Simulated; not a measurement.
# Cl8Pb2, a composed functional: a self-consistent calculation at fixed positions

Program: an electronic-structure code (development build), plane waves with its own PAW datasets. The cell is a crystal's, with a point defect. It was generated, and needn't be a real material. It carries a charge of +1 e.

## Input

Lengths are in Å, energies in eV and positions fractional. Keys for the starting density, mixing and convergence are left out.

```yaml
crystal:
  lattice:
    - [0.001484, 5.426997, 0.002729]
    - [2.720208, -2.71002, 5.381829]
    - [7.816719, 2.71294, -5.271557]
  atoms:
    - { symbol: Cl, position: [0.268661, 0.778907, 0.771383] }
    - { symbol: Pb, position: [0.711684, 0.218982, 0.242837] }
    - { symbol: Cl, position: [0.879295, 0.380694, 0.66943] }
    - { symbol: Pb, position: [0.127581, 0.076733, 0.817112] }
    - { symbol: Cl, position: [0.117074, 0.549016, 0.311162] }
    - { symbol: Cl, position: [0.853367, 0.952004, 0.195832] }
    - { symbol: Cl, position: [0.373507, 0.697801, 0.925846] }
    - { symbol: Cl, position: [0.633064, 0.802737, 0.526853] }
    - { symbol: Cl, position: [0.644696, 0.304331, 0.040801] }
    - { symbol: Cl, position: [0.426874, 0.216398, 0.428266] }
kpoints:
  mp_grid: { grid: [3, 2, 1], shift: [0, 0, 0] }
magnetization:
  spin_polarized: false
scf:
  occupations: { method: fermi_dirac, width: 0.1366 }
hamiltonian:
  pseudopotentials: { kind: paw }
  xc:
    exchange: pbe
    correlation: pbe
    exx: [{ coeff: 0.245, omega: 1.12 }, { coeff: 0.033 }]
total_charge: 1
basis:
  ecutwfc: 420
```

## Result

The hybrid ran on the mesh above. Its free energy and density were then corrected to a 4×3×2 mesh, by adding the change that a PBE run showed between the two meshes.

- Free energy: -32458.0339 eV per cell, -3245.8034 eV per atom (its zero depends on the PAW datasets)
- Valence electrons: 83
- k-points at the start of the run: 4
- Spin: not polarised

Electrons near each atom are the smooth valence density's integral over a sphere (radii in Å: Cl 1.28, Pb 1.40). The spheres may overlap, only waves up to 11 Å⁻¹ are summed, and the values aren't ionic charges.

| Atom | Electrons |
|---|---|
| Cl 1 | 6.37 |
| Pb 2 | 12.66 |
| Cl 3 | 6.01 |
| Pb 4 | 11.78 |
| Cl 5 | 6.11 |
| Cl 6 | 6.37 |
| Cl 7 | 6.18 |
| Cl 8 | 5.96 |
| Cl 9 | 6.21 |
| Cl 10 | 6.47 |

Long-wave Fourier components of the smooth valence density, as the integral over the cell of the density times exp(-iG·r), in electrons:

| h k l | d, Å | Re | Im |
|---|---|---|---|
| 0 0 1 | 9.354 | 2.78 | -1.85 |
| 0 1 0 | 5.984 | 8.04 | -11.6 |
| 0 1 -1 | 5.354 | 15.5 | -4.23 |
| 1 0 0 | 4.843 | -0.03 | 4.16 |
| 1 -1 1 | 4.839 | 1.62 | 8.01 |
| 0 1 1 | 4.777 | -7.60 | 2.40 |
| 1 0 1 | 4.721 | 21.8 | 2.35 |
| 1 -1 0 | 4.717 | -13.0 | 0.98 |
| 0 0 2 | 4.677 | -16.6 | 7.84 |
| 1 0 -1 | 3.976 | -16.3 | -8.22 |
| 1 -1 2 | 3.974 | 12.1 | 3.66 |
| 0 1 -2 | 3.932 | -4.32 | 4.29 |
| 1 0 2 | 3.781 | 3.43 | 0.00 |
| 1 -1 -1 | 3.779 | -1.24 | -9.52 |

This state isn't known to be the ground state.
